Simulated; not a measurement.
# O8Mo2Cu2, PBE: a self-consistent calculation at fixed positions

Program: an electronic-structure code (development build), plane waves with its own PAW datasets. The cell is strained, with displaced atoms. It was generated, and needn't be a real material.

## Input

Lengths are in Å, energies in eV and positions fractional. Keys for the starting density, mixing and convergence are left out.

```yaml
crystal:
  lattice:
    - [4.56684, 0.003148, 0.025602]
    - [-0.206007, 4.635039, -0.016]
    - [-0.854623, 0.043507, 5.584846]
  atoms:
    - { symbol: O, position: [0.836232, 0.586379, 0.370357] }
    - { symbol: O, position: [0.233346, 0.431608, 0.668907] }
    - { symbol: Mo, position: [0.990724, 0.247244, 0.337016] }
    - { symbol: Mo, position: [0.934888, 0.741233, 0.674275] }
    - { symbol: O, position: [0.241974, 0.94439, 0.403752] }
    - { symbol: O, position: [0.753352, 0.079126, 0.611278] }
    - { symbol: Cu, position: [0.493621, 0.253892, 0.900558] }
    - { symbol: Cu, position: [0.47911, 0.744917, 0.127546] }
    - { symbol: O, position: [0.23772, 0.412331, 0.138507] }
    - { symbol: O, position: [0.764267, 0.524469, 0.857756] }
    - { symbol: O, position: [0.715349, 0.09203, 0.114411] }
    - { symbol: O, position: [0.238108, 0.857148, 0.850472] }
kpoints:
  mp_grid: { grid: [4, 4, 3], shift: [0.5, 0.5, 0.0] }
magnetization:
  spin_polarized: false
scf:
  occupations: { method: methfessel_paxton, width: 0.1347 }
  lower_state_search: "off"
hamiltonian:
  pseudopotentials: { kind: paw }
  xc: pbe
basis:
  ecutwfc: 420
```

## Result

- Free energy: -27694.3033 eV per cell, -2307.8586 eV per atom (its zero depends on the PAW datasets)
- Energy extrapolated to zero smearing: -27694.3038 eV per cell
- Valence electrons: 114
- k-points at the start of the run: 24
- Spin: not polarised

Electrons near each atom are the smooth valence density's integral over a sphere (radii in Å: O 0.95, Mo 1.40, Cu 1.40). The spheres may overlap, only waves up to 11 Å⁻¹ are summed, and the values aren't ionic charges.

| Atom | Electrons |
|---|---|
| O 1 | 5.96 |
| O 2 | 5.73 |
| Mo 3 | 14.21 |
| Mo 4 | 15.01 |
| O 5 | 5.67 |
| O 6 | 5.76 |
| Cu 7 | 20.33 |
| Cu 8 | 19.31 |
| O 9 | 5.76 |
| O 10 | 5.93 |
| O 11 | 5.98 |
| O 12 | 5.96 |

Long-wave Fourier components of the smooth valence density, as its integral over the cell times exp(-iG·r), in electrons:

| h k l | d, Å | Re | Im |
|---|---|---|---|
| 0 0 1 | 5.590 | 14.1 | 0.24 |
| 0 1 0 | 4.635 | -3.08 | -0.92 |
| 1 0 0 | 4.514 | -9.50 | 0.82 |
| 1 0 -1 | 3.792 | -31.5 | -4.74 |
| 0 1 1 | 3.576 | 0.13 | -4.38 |
| 0 1 -1 | 3.560 | -6.98 | -0.48 |
| 1 -1 0 | 3.305 | -4.37 | -0.45 |
| 1 0 1 | 3.286 | -35.0 | -1.90 |
| 1 1 0 | 3.167 | -1.51 | 1.90 |
| 1 -1 -1 | 2.993 | -32.5 | -3.47 |
| 1 1 -1 | 2.880 | 33.3 | 4.52 |
| 0 0 2 | 2.795 | -5.97 | -0.10 |
| 1 -1 1 | 2.717 | 26.4 | 2.19 |
| 1 1 1 | 2.646 | -23.3 | 2.74 |

This state isn't known to be the ground state.
